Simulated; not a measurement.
# YBi, r2SCAN: a self-consistent calculation at fixed positions

Program: an electronic-structure code (development build), plane waves with its own PAW datasets. The cell is a known structure type with other elements put in, at an estimated volume. It was generated, and needn't be a real material.

## Input

Lengths are in Å, energies in eV and positions fractional. Keys for the starting density, mixing and convergence are left out.

```yaml
crystal:
  lattice:
    - [0.0, 3.109958, 3.109958]
    - [3.109958, 0.0, 3.109958]
    - [3.109958, 3.109958, 0.0]
  atoms:
    - { symbol: "Y", position: [0.0, 0.0, 0.0] }
    - { symbol: Bi, position: [0.5, 0.5, 0.5] }
kpoints:
  mp_grid: { grid: [5, 5, 5], shift: [0.0, 0.0, 0.0] }
magnetization:
  spin_polarized: false
scf:
  occupations: { method: fermi_dirac }
  lower_state_search: "off"
hamiltonian:
  pseudopotentials: { kind: paw }
  xc: r2scan
basis:
  ecutwfc: 500
```

## Result

- Free energy: -16273.0243 eV per cell, -8136.5122 eV per atom (its zero depends on the PAW datasets)
- Energy extrapolated to zero smearing: -16273.0193 eV per cell
- Valence electrons: 26
- k-points at the start of the run: 10
- Spin: not polarised

Electrons near each atom are the smooth valence density's integral over a sphere (radii in Å: Y 1.40, Bi 1.40). The spheres may overlap, only waves up to 11 Å⁻¹ are summed, and the values aren't ionic charges.

| Atom | Electrons |
|---|---|
| Y 1 | 8.81 |
| Bi 2 | 13.16 |

Long-wave Fourier components of the smooth valence density, as its integral over the cell times exp(-iG·r), in electrons:

| h k l | d, Å | Re | Im |
|---|---|---|---|
| 0 0 1 | 3.591 | -3.26 | 0.00 |
| 0 1 0 | 3.591 | -3.26 | 0.00 |
| 1 0 0 | 3.591 | -3.26 | 0.00 |
| 1 1 1 | 3.591 | -3.26 | 0.00 |
| 0 1 1 | 3.110 | 13.6 | 0.00 |
| 1 0 1 | 3.110 | 13.6 | 0.00 |
| 1 1 0 | 3.110 | 13.6 | 0.00 |
| 0 1 -1 | 2.199 | 8.49 | 0.00 |
| 1 0 -1 | 2.199 | 8.49 | 0.00 |
| 1 1 2 | 2.199 | 8.49 | 0.00 |
| 1 2 1 | 2.199 | 8.49 | 0.00 |
| 1 -1 0 | 2.199 | 8.49 | 0.00 |
| 2 1 1 | 2.199 | 8.49 | 0.00 |
| 0 1 2 | 1.875 | -1.22 | 0.00 |

This state isn't known to be the ground state.
